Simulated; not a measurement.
# Li4In4S8, a composed functional: a self-consistent calculation at fixed positions

Program: an electronic-structure code (development build), plane waves with its own PAW datasets. The cell is strained, with displaced atoms. It was generated, and needn't be a real material.

## Input

Lengths are in Å, energies in eV and positions fractional. Keys for the starting density, mixing and convergence are left out.

```yaml
crystal:
  lattice:
    - [6.390946, -0.019491, -0.013827]
    - [-0.020735, 6.627799, 0.084927]
    - [-0.017193, 0.099269, 7.826943]
  atoms:
    - { symbol: Li, position: [0.563008, 0.099301, 0.381258] }
    - { symbol: Li, position: [0.554225, 0.597136, 0.113739] }
    - { symbol: Li, position: [0.089949, 0.913659, 0.628674] }
    - { symbol: Li, position: [0.094552, 0.451672, 0.879869] }
    - { symbol: In, position: [0.054448, 0.446592, 0.388983] }
    - { symbol: In, position: [0.074334, 0.893011, 0.118471] }
    - { symbol: In, position: [0.509097, 0.529655, 0.624862] }
    - { symbol: In, position: [0.610969, 0.077919, 0.897741] }
    - { symbol: S, position: [0.22682, 0.547419, 0.128181] }
    - { symbol: S, position: [0.209971, 0.100325, 0.356641] }
    - { symbol: S, position: [0.704419, 0.423291, 0.845715] }
    - { symbol: S, position: [0.688926, 0.897253, 0.598343] }
    - { symbol: S, position: [0.677742, 0.467662, 0.389699] }
    - { symbol: S, position: [0.659634, 0.968241, 0.124276] }
    - { symbol: S, position: [0.213929, 0.592814, 0.66678] }
    - { symbol: S, position: [0.172406, 0.065372, 0.856241] }
kpoints:
  mp_grid: { grid: [3, 3, 3], shift: [0.0, 0.0, 0.0] }
magnetization:
  spin_polarized: false
scf:
  occupations: { method: cold, width: 0.0243 }
  lower_state_search: "off"
hamiltonian:
  pseudopotentials: { kind: paw }
  xc: { exchange: { b88: 0.89, slater: 0.11 }, correlation: lyp }
basis:
  ecutwfc: 420
```

## Result

- Free energy: -30391.2260 eV per cell, -1899.4516 eV per atom (its zero depends on the PAW datasets)
- Energy extrapolated to zero smearing: -30391.2260 eV per cell
- Valence electrons: 112
- k-points at the start of the run: 14
- Spin: not polarised

Electrons near each atom are the smooth valence density's integral over a sphere (radii in Å: Li 1.40, In 1.40, S 1.32). The spheres may overlap, only waves up to 11 Å⁻¹ are summed, and the values aren't ionic charges.

| Atom | Electrons |
|---|---|
| Li 1 | 3.15 |
| Li 2 | 3.03 |
| Li 3 | 3.14 |
| Li 4 | 3.32 |
| In 5 | 11.54 |
| In 6 | 11.50 |
| In 7 | 12.38 |
| In 8 | 12.03 |
| S 9 | 5.46 |
| S 10 | 5.37 |
| S 11 | 5.56 |
| S 12 | 5.30 |
| S 13 | 5.58 |
| S 14 | 5.89 |
| S 15 | 5.89 |
| S 16 | 5.38 |

Long-wave Fourier components of the smooth valence density, as the integral over the cell of the density times exp(-iG·r), in electrons:

| h k l | d, Å | Re | Im |
|---|---|---|---|
| 0 0 1 | 7.825 | 0.19 | 1.29 |
| 0 1 0 | 6.626 | -3.75 | 0.54 |
| 1 0 0 | 6.391 | -2.54 | -2.77 |
| 0 1 1 | 5.121 | 23.9 | -1.51 |
| 0 1 -1 | 4.994 | 20.7 | 3.05 |
| 1 0 -1 | 4.960 | 8.49 | 18.1 |
| 1 0 1 | 4.939 | -5.87 | -14.5 |
| 1 -1 0 | 4.614 | -2.30 | 1.65 |
| 1 1 0 | 4.586 | 5.70 | 8.22 |
| 1 -1 -1 | 4.011 | -4.17 | -7.23 |
| 1 1 1 | 3.982 | 3.12 | 16.2 |
| 1 -1 1 | 3.939 | -8.79 | -3.18 |
| 1 1 -1 | 3.932 | 6.15 | 2.41 |
| 0 0 2 | 3.913 | 2.17 | -0.33 |

This state isn't known to be the ground state.
